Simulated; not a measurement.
# NaVO3, PBEsol with spin-orbit coupling: a self-consistent calculation at fixed positions

Program: an electronic-structure code (development build), plane waves with its own PAW datasets. The cell is a known structure type with other elements put in, at an estimated volume. It was generated, and needn't be a real material.

## Input

Lengths are in Å, energies in eV and positions fractional. Keys for the starting density, mixing and convergence are left out.

```yaml
crystal:
  lattice:
    - [3.889523, 0.0, 0.0]
    - [0.0, 3.889523, 0.0]
    - [0.0, 0.0, 3.889523]
  atoms:
    - { symbol: Na, position: [0.0, 0.0, 0.0] }
    - { symbol: V, position: [0.5, 0.5, 0.5], spin: 2, spin_axis: [0.0, 0.0, 1.0] }
    - { symbol: O, position: [0.5, 0.5, 0.0] }
    - { symbol: O, position: [0.0, 0.5, 0.5] }
    - { symbol: O, position: [0.5, 0.0, 0.5] }
kpoints:
  mp_grid: { grid: [5, 5, 5], shift: [0.5, 0.5, 0.5] }
magnetization:
  noncollinear: true
  spin_orbit: true
scf:
  occupations: { method: fermi_dirac }
hamiltonian:
  pseudopotentials: { kind: paw_fr }
  xc: pbesol
basis:
  ecutwfc: 420
```

## Result

- Free energy: -6046.6040 eV per cell, -1209.3208 eV per atom (its zero depends on the PAW datasets)
- Energy extrapolated to zero smearing: -6046.5913 eV per cell
- Valence electrons: 40
- k-points at the start of the run: 18
- Spin: spinor wavefunctions, with every site's spin moment under 0.01 μB

Electrons near each atom are the smooth valence density's integral over a sphere (radii in Å: Na 1.40, V 1.40, O 0.95). The spheres may overlap, only waves up to 11 Å⁻¹ are summed, and the values aren't ionic charges.

| Atom | Electrons |
|---|---|
| Na 1 | 8.22 |
| V 2 | 13.11 |
| O 3 | 5.60 |
| O 4 | 5.60 |
| O 5 | 5.60 |

Long-wave Fourier components of the smooth valence density, as the integral over the cell of the density times exp(-iG·r), in electrons:

| h k l | d, Å | Re | Im |
|---|---|---|---|
| 0 0 1 | 3.889 | -7.24 | 0.00 |
| 0 1 0 | 3.889 | -7.24 | 0.00 |
| 1 0 0 | 3.889 | -7.24 | 0.00 |
| 0 1 1 | 2.750 | 9.78 | 0.00 |
| 0 1 -1 | 2.750 | 9.78 | 0.00 |
| 1 0 1 | 2.750 | 9.78 | 0.00 |
| 1 0 -1 | 2.750 | 9.78 | 0.00 |
| 1 1 0 | 2.750 | 9.78 | 0.00 |
| 1 -1 0 | 2.750 | 9.78 | 0.00 |
| 1 1 1 | 2.246 | 9.75 | 0.00 |
| 1 1 -1 | 2.246 | 9.75 | 0.00 |
| 1 -1 1 | 2.246 | 9.75 | 0.00 |
| 1 -1 -1 | 2.246 | 9.75 | 0.00 |
| 0 0 2 | 1.945 | 19.2 | 0.00 |

This state isn't known to be the ground state.
